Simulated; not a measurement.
# Na3Li15Sn12, a composed functional: a self-consistent calculation at fixed positions

Program: an electronic-structure code (development build), plane waves with its own PAW datasets. The cell is a slab in vacuum. It was generated, and needn't be a real material.

## Input

Lengths are in Å, energies in eV and positions fractional. Keys for the starting density, mixing and convergence are left out.

```yaml
crystal:
  lattice:
    - [11.18052, 0.0, 0.0]
    - [0.011242, -4.799462, 0.0]
    - [0.0, 0.0, 28.44860425]
  atoms:
    - { symbol: Na, position: [0.51237, 0.457944, 0.29878443] }
    - { symbol: Na, position: [0.60724, 0.990975, 0.43395344] }
    - { symbol: Na, position: [0.692505, 0.477418, 0.57731866] }
    - { symbol: Li, position: [0.234849, 0.456508, 0.32462946] }
    - { symbol: Li, position: [0.347973, 0.989657, 0.46181088] }
    - { symbol: Li, position: [0.457881, 0.53177, 0.60375951] }
    - { symbol: Li, position: [0.26944, 0.472757, 0.42616966] }
    - { symbol: Li, position: [0.392863, 0.018599, 0.56503695] }
    - { symbol: Li, position: [0.467072, 0.545508, 0.70121557] }
    - { symbol: Sn, position: [0.753745, 0.494462, 0.37001643] }
    - { symbol: Sn, position: [0.854866, 0.985868, 0.51815976] }
    - { symbol: Sn, position: [0.979473, 0.467478, 0.65583679] }
    - { symbol: Sn, position: [0.007321, 0.468154, 0.34444749] }
    - { symbol: Sn, position: [0.084688, 0.990152, 0.48163232] }
    - { symbol: Sn, position: [0.200202, 0.492886, 0.62473576] }
    - { symbol: Li, position: [0.50042, 0.460327, 0.3999081] }
    - { symbol: Li, position: [0.613082, 0.981836, 0.53729267] }
    - { symbol: Li, position: [0.726448, 0.446527, 0.68029658] }
    - { symbol: Sn, position: [0.390739, 0.952578, 0.36127553] }
    - { symbol: Sn, position: [0.486928, 0.470086, 0.50051026] }
    - { symbol: Sn, position: [0.568669, 0.003681, 0.644609] }
    - { symbol: Li, position: [0.841427, 0.007363, 0.31120112] }
    - { symbol: Li, position: [0.907155, 0.45148, 0.44898244] }
    - { symbol: Li, position: [0.049412, 0.02781, 0.59482091] }
    - { symbol: Sn, position: [0.10873, 0.977147, 0.38499567] }
    - { symbol: Sn, position: [0.232317, 0.513789, 0.52293242] }
    - { symbol: Sn, position: [0.318589, 0.014872, 0.66849821] }
    - { symbol: Li, position: [0.617661, 0.976569, 0.3379167] }
    - { symbol: Li, position: [0.694157, 0.477617, 0.48051635] }
    - { symbol: Li, position: [0.840333, 0.000271, 0.61887236] }
kpoints:
  mp_grid: { grid: [2, 4, 1], shift: [0.0, 0.0, 0.0] }
magnetization:
  spin_polarized: false
scf:
  occupations: { method: fermi_dirac }
  lower_state_search: "off"
hamiltonian:
  pseudopotentials: { kind: paw }
  xc: { exchange: r2scan, correlation: pbe }
efield:
  axis: 3
  dipole_correction: true
basis:
  ecutwfc: 500
```

## Result

- Free energy: -80005.8565 eV per cell, -2666.8619 eV per atom (its zero depends on the PAW datasets)
- Energy extrapolated to zero smearing: -80005.7383 eV per cell
- Valence electrons: 240
- k-points at the start of the run: 6
- Spin: not polarised

Electrons near each atom are the smooth valence density's integral over a sphere (radii in Å: Na 1.40, Li 1.40, Sn 1.40). The spheres may overlap, only waves up to 11 Å⁻¹ are summed, and the values aren't ionic charges.

| Atom | Electrons |
|---|---|
| Na 1 | 8.22 |
| Na 2 | 8.31 |
| Na 3 | 8.30 |
| Li 4 | 2.50 |
| Li 5 | 2.59 |
| Li 6 | 2.65 |
| Li 7 | 2.53 |
| Li 8 | 2.56 |
| Li 9 | 2.39 |
| Sn 10 | 12.22 |
| Sn 11 | 12.23 |
| Sn 12 | 12.23 |
| Sn 13 | 12.27 |
| Sn 14 | 12.25 |
| Sn 15 | 12.30 |
| Li 16 | 2.69 |
| Li 17 | 2.69 |
| Li 18 | 2.40 |
| Sn 19 | 12.26 |
| Sn 20 | 12.37 |
| Sn 21 | 12.28 |
| Li 22 | 2.38 |
| Li 23 | 2.50 |
| Li 24 | 2.54 |
| Sn 25 | 12.23 |
| Sn 26 | 12.20 |
| Sn 27 | 12.19 |
| Li 28 | 2.70 |
| Li 29 | 2.81 |
| Li 30 | 2.58 |

Long-wave Fourier components of the smooth valence density, as the integral over the cell of the density times exp(-iG·r), in electrons:

| h k l | d, Å | Re | Im |
|---|---|---|---|
| 0 0 1 | 28.449 | -176 | -3.12 |
| 0 0 2 | 14.224 | 42.5 | 2.63 |
| 1 0 0 | 11.181 | -7.03 | -14.3 |
| 1 0 1 | 10.406 | 10.1 | 6.67 |
| 1 0 -1 | 10.406 | -5.38 | 12.8 |
| 0 0 3 | 9.483 | 49.9 | -0.28 |
| 1 0 2 | 8.790 | -2.38 | 5.49 |
| 1 0 -2 | 8.790 | 10.7 | -5.61 |
| 1 0 3 | 7.232 | -4.12 | -11.0 |
| 1 0 -3 | 7.232 | 0.52 | -1.53 |
| 0 0 4 | 7.112 | -45.0 | -0.50 |
| 1 0 4 | 6.001 | 3.81 | 3.32 |
| 1 0 -4 | 6.001 | -15.3 | 4.74 |
| 0 0 5 | 5.690 | -18.4 | 1.03 |

This state isn't known to be the ground state.
